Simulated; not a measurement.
# O11Ti4La4, r2SCAN: a self-consistent calculation at fixed positions

Program: an electronic-structure code (development build), plane waves with its own PAW datasets. The cell is a crystal's, with a point defect. It was generated, and needn't be a real material.

## Input

Lengths are in Å, energies in eV and positions fractional. Keys for the starting density, mixing and convergence are left out.

```yaml
crystal:
  lattice:
    - [7.933098, 0.081213, 0.011314]
    - [0.081213, 8.115097, -0.015784]
    - [0.005657, -0.007892, 4.029065]
  atoms:
    - { symbol: O, position: [0.263969, 0.256349, 0.983686] }
    - { symbol: O, position: [0.249863, 0.763492, 0.021366] }
    - { symbol: O, position: [0.753725, 0.259095, 0.003418] }
    - { symbol: O, position: [0.74645, 0.75272, 0.002431] }
    - { symbol: O, position: [0.020103, 0.23136, 0.490861] }
    - { symbol: O, position: [0.992046, 0.747991, 0.548373] }
    - { symbol: O, position: [0.52312, 0.746185, 0.540077] }
    - { symbol: O, position: [0.244276, 0.988983, 0.4971] }
    - { symbol: O, position: [0.225398, 0.503031, 0.494675] }
    - { symbol: O, position: [0.758885, 0.010268, 0.510443] }
    - { symbol: O, position: [0.767368, 0.491316, 0.501421] }
    - { symbol: Ti, position: [0.239772, 0.255859, 0.515871] }
    - { symbol: Ti, position: [0.2646, 0.757248, 0.514501] }
    - { symbol: Ti, position: [0.749043, 0.247655, 0.503225] }
    - { symbol: Ti, position: [0.741145, 0.751511, 0.51985] }
    - { symbol: La, position: [0.001229, 0.992924, 0.974014] }
    - { symbol: La, position: [0.98882, 0.500902, 0.957751] }
    - { symbol: La, position: [0.527639, 0.006194, 0.024574] }
    - { symbol: La, position: [0.519813, 0.514727, 0.985956] }
kpoints:
  mp_grid: { grid: [3, 3, 5], shift: [0.5, 0.5, 0.0] }
magnetization:
  spin_polarized: false
scf:
  occupations: { method: fermi_dirac }
  lower_state_search: "off"
hamiltonian:
  pseudopotentials: { kind: paw }
  xc: r2scan
total_charge: 1
basis:
  ecutwfc: 500
```

## Result

- Free energy: -41377.0748 eV per cell, -2177.7408 eV per atom (its zero depends on the PAW datasets)
- Energy extrapolated to zero smearing: -41376.9241 eV per cell
- Valence electrons: 157
- k-points at the start of the run: 23
- Spin: not polarised

Electrons near each atom are the smooth valence density's integral over a sphere (radii in Å: O 0.95, Ti 1.40, La 1.40). The spheres may overlap, only waves up to 11 Å⁻¹ are summed, and the values aren't ionic charges.

| Atom | Electrons |
|---|---|
| O 1 | 5.69 |
| O 2 | 5.70 |
| O 3 | 5.72 |
| O 4 | 5.75 |
| O 5 | 5.78 |
| O 6 | 5.71 |
| O 7 | 5.84 |
| O 8 | 5.71 |
| O 9 | 5.68 |
| O 10 | 5.74 |
| O 11 | 5.73 |
| Ti 12 | 11.83 |
| Ti 13 | 11.57 |
| Ti 14 | 11.52 |
| Ti 15 | 12.17 |
| La 16 | 8.01 |
| La 17 | 8.03 |
| La 18 | 8.07 |
| La 19 | 8.07 |

Long-wave Fourier components of the smooth valence density, as its integral over the cell times exp(-iG·r), in electrons:

| h k l | d, Å | Re | Im |
|---|---|---|---|
| 0 1 0 | 8.114 | 0.85 | 6.56 |
| 1 0 0 | 7.932 | 6.54 | 3.80 |
| 1 1 0 | 5.730 | -0.95 | -7.84 |
| 1 -1 0 | 5.615 | 0.36 | 6.42 |
| 0 2 0 | 4.057 | -26.9 | 1.15 |
| 0 0 1 | 4.029 | -26.9 | 7.44 |
| 2 0 0 | 3.966 | -37.3 | -5.02 |
| 1 2 0 | 3.642 | 0.99 | 1.97 |
| 0 1 -1 | 3.614 | 2.22 | -2.20 |
| 0 1 1 | 3.603 | -3.31 | -5.35 |
| 1 0 1 | 3.596 | -6.95 | 3.92 |
| 2 1 0 | 3.592 | -0.82 | 4.73 |
| 1 0 -1 | 3.588 | -5.86 | -0.96 |
| 1 -2 0 | 3.583 | -4.30 | 0.53 |

This state isn't known to be the ground state.
